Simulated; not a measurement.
# F6YbCs2Li, PBE: a self-consistent calculation at fixed positions

Program: an electronic-structure code (development build), plane waves with its own PAW datasets. The cell is a known structure type with other elements put in, at an estimated volume. It was generated, and needn't be a real material.

## Input

Lengths are in Å, energies in eV and positions fractional. Keys for the starting density, mixing and convergence are left out.

```yaml
crystal:
  lattice:
    - [0.0, 4.46798654, 4.46798654]
    - [4.46798654, 0.0, 4.46798654]
    - [4.46798654, 4.46798654, 0.0]
  atoms:
    - { symbol: F, position: [0.75, 0.25, 0.25] }
    - { symbol: F, position: [0.25, 0.75, 0.25] }
    - { symbol: F, position: [0.25, 0.75, 0.75] }
    - { symbol: F, position: [0.75, 0.25, 0.75] }
    - { symbol: F, position: [0.25, 0.25, 0.75] }
    - { symbol: F, position: [0.75, 0.75, 0.25] }
    - { symbol: Yb, position: [0.0, 0.0, 0.0] }
    - { symbol: Cs, position: [0.25, 0.25, 0.25] }
    - { symbol: Cs, position: [0.75, 0.75, 0.75] }
    - { symbol: Li, position: [0.5, 0.5, 0.5] }
kpoints:
  mp_grid: { grid: [4, 4, 4], shift: [0.0, 0.0, 0.0] }
magnetization:
  spin_polarized: true
scf:
  occupations: { method: fermi_dirac, width: 0.1267 }
hamiltonian:
  pseudopotentials: { kind: paw }
  xc: pbe
basis:
  ecutwfc: 420
```

## Result

- Free energy: -30206.1237 eV per cell, -3020.6124 eV per atom (its zero depends on the PAW datasets)
- Energy extrapolated to zero smearing: -30205.9632 eV per cell
- Valence electrons: 87
- k-points at the start of the run: 8
- Spin: collinear
- Total spin moment of the cell: about 1.0 μB

Electrons near each atom are the smooth valence density's integral over a sphere (radii in Å: F 0.96, Yb 1.40, Cs 1.40, Li 1.40). The spheres may overlap, only waves up to 11 Å⁻¹ are summed, and the values aren't ionic charges. The spin moments are the program's own, from other spheres that don't overlap.

| Atom | Electrons | Spin moment, μB |
|---|---|---|
| F 1 | 6.69 | 0.02 |
| F 2 | 6.69 | 0.02 |
| F 3 | 6.69 | 0.02 |
| F 4 | 6.69 | 0.02 |
| F 5 | 6.69 | 0.02 |
| F 6 | 6.69 | 0.02 |
| Yb 7 | 21.96 | 0.87 |
| Cs 8 | 6.71 | 0.00 |
| Cs 9 | 6.71 | 0.00 |
| Li 10 | 2.61 | 0.00 |

Long-wave Fourier components of the smooth valence density, as its integral over the cell times exp(-iG·r), in electrons:

| h k l | d, Å | Re | Im |
|---|---|---|---|
| 0 0 1 | 5.159 | 18.0 | 0.00 |
| 0 1 0 | 5.159 | 18.0 | 0.00 |
| 1 0 0 | 5.159 | 18.0 | 0.00 |
| 1 1 1 | 5.159 | 18.0 | 0.00 |
| 0 1 1 | 4.468 | 23.8 | 0.00 |
| 1 0 1 | 4.468 | 23.8 | 0.00 |
| 1 1 0 | 4.468 | 23.8 | 0.00 |
| 1 2 1 | 3.159 | 13.9 | 0.00 |
| 2 1 1 | 3.159 | 13.9 | 0.00 |
| 0 1 -1 | 3.159 | 13.9 | 0.00 |
| 1 0 -1 | 3.159 | 13.9 | 0.00 |
| 1 1 2 | 3.159 | 13.9 | 0.00 |
| 1 -1 0 | 3.159 | 13.9 | 0.00 |
| 0 1 2 | 2.694 | 13.5 | 0.00 |

This state isn't known to be the ground state.
